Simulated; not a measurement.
# Cd2In3S8, r2SCAN: a self-consistent calculation at fixed positions

Program: an electronic-structure code (development build), plane waves with its own PAW datasets. The cell is a crystal's, with a point defect. It was generated, and needn't be a real material.

## Input

Lengths are in Å, energies in eV and positions fractional. Keys for the starting density, mixing and convergence are left out.

```yaml
crystal:
  lattice:
    - [-0.051708, 5.390114, 5.274835]
    - [5.065849, -0.071281, 5.294407]
    - [5.026064, 5.369902, -0.031496]
  atoms:
    - { symbol: Cd, position: [0.02743, 0.007373, 0.976932] }
    - { symbol: Cd, position: [0.234889, 0.212325, 0.249948] }
    - { symbol: In, position: [0.121094, 0.658778, 0.6024] }
    - { symbol: In, position: [0.614806, 0.645457, 0.135306] }
    - { symbol: In, position: [0.625861, 0.107122, 0.624484] }
    - { symbol: S, position: [0.368798, 0.400769, 0.41178] }
    - { symbol: S, position: [0.388699, 0.894535, 0.859691] }
    - { symbol: S, position: [0.398562, 0.374101, 0.836821] }
    - { symbol: S, position: [0.870558, 0.390975, 0.868513] }
    - { symbol: S, position: [0.820488, 0.405738, 0.367906] }
    - { symbol: S, position: [0.842078, 0.876383, 0.872945] }
    - { symbol: S, position: [0.372943, 0.872824, 0.363865] }
    - { symbol: S, position: [0.854117, 0.866357, 0.416636] }
kpoints:
  mp_grid: { grid: [3, 3, 3], shift: [0.5, 0.0, 0.5] }
magnetization:
  spin_polarized: false
scf:
  occupations: { method: fermi_dirac }
  lower_state_search: "off"
hamiltonian:
  pseudopotentials: { kind: paw }
  xc: r2scan
basis:
  ecutwfc: 500
```

## Result

- Free energy: -40620.2646 eV per cell, -3124.6357 eV per atom (its zero depends on the PAW datasets)
- Energy extrapolated to zero smearing: -40620.0871 eV per cell
- Valence electrons: 127
- k-points at the start of the run: 14
- Spin: not polarised

Electrons near each atom are the smooth valence density's integral over a sphere (radii in Å: Cd 1.40, In 1.40, S 1.32). The spheres may overlap, only waves up to 11 Å⁻¹ are summed, and the values aren't ionic charges.

| Atom | Electrons |
|---|---|
| Cd 1 | 18.98 |
| Cd 2 | 18.99 |
| In 3 | 11.64 |
| In 4 | 11.67 |
| In 5 | 11.77 |
| S 6 | 5.45 |
| S 7 | 5.48 |
| S 8 | 5.24 |
| S 9 | 5.24 |
| S 10 | 5.30 |
| S 11 | 5.50 |
| S 12 | 5.75 |
| S 13 | 5.42 |

Long-wave Fourier components of the smooth valence density, as its integral over the cell times exp(-iG·r), in electrons:

| h k l | d, Å | Re | Im |
|---|---|---|---|
| 0 1 0 | 6.119 | 16.6 | -5.54 |
| 1 0 0 | 6.091 | 7.80 | -10.4 |
| 0 0 1 | 6.057 | 5.68 | -6.37 |
| 1 1 1 | 6.011 | -15.8 | -11.1 |
| 1 0 1 | 5.415 | -0.89 | 8.38 |
| 1 1 0 | 5.300 | -0.34 | 0.75 |
| 0 1 1 | 5.071 | 3.25 | 7.47 |
| 0 1 -1 | 3.806 | 20.6 | -3.93 |
| 2 1 1 | 3.770 | 38.3 | 2.02 |
| 1 -1 0 | 3.734 | 21.7 | -4.59 |
| 1 1 2 | 3.670 | 38.8 | 12.1 |
| 1 0 -1 | 3.669 | 21.3 | -2.49 |
| 1 2 1 | 3.660 | 36.2 | 0.47 |
| 1 -1 1 | 3.263 | 28.8 | -26.7 |

This state isn't known to be the ground state.
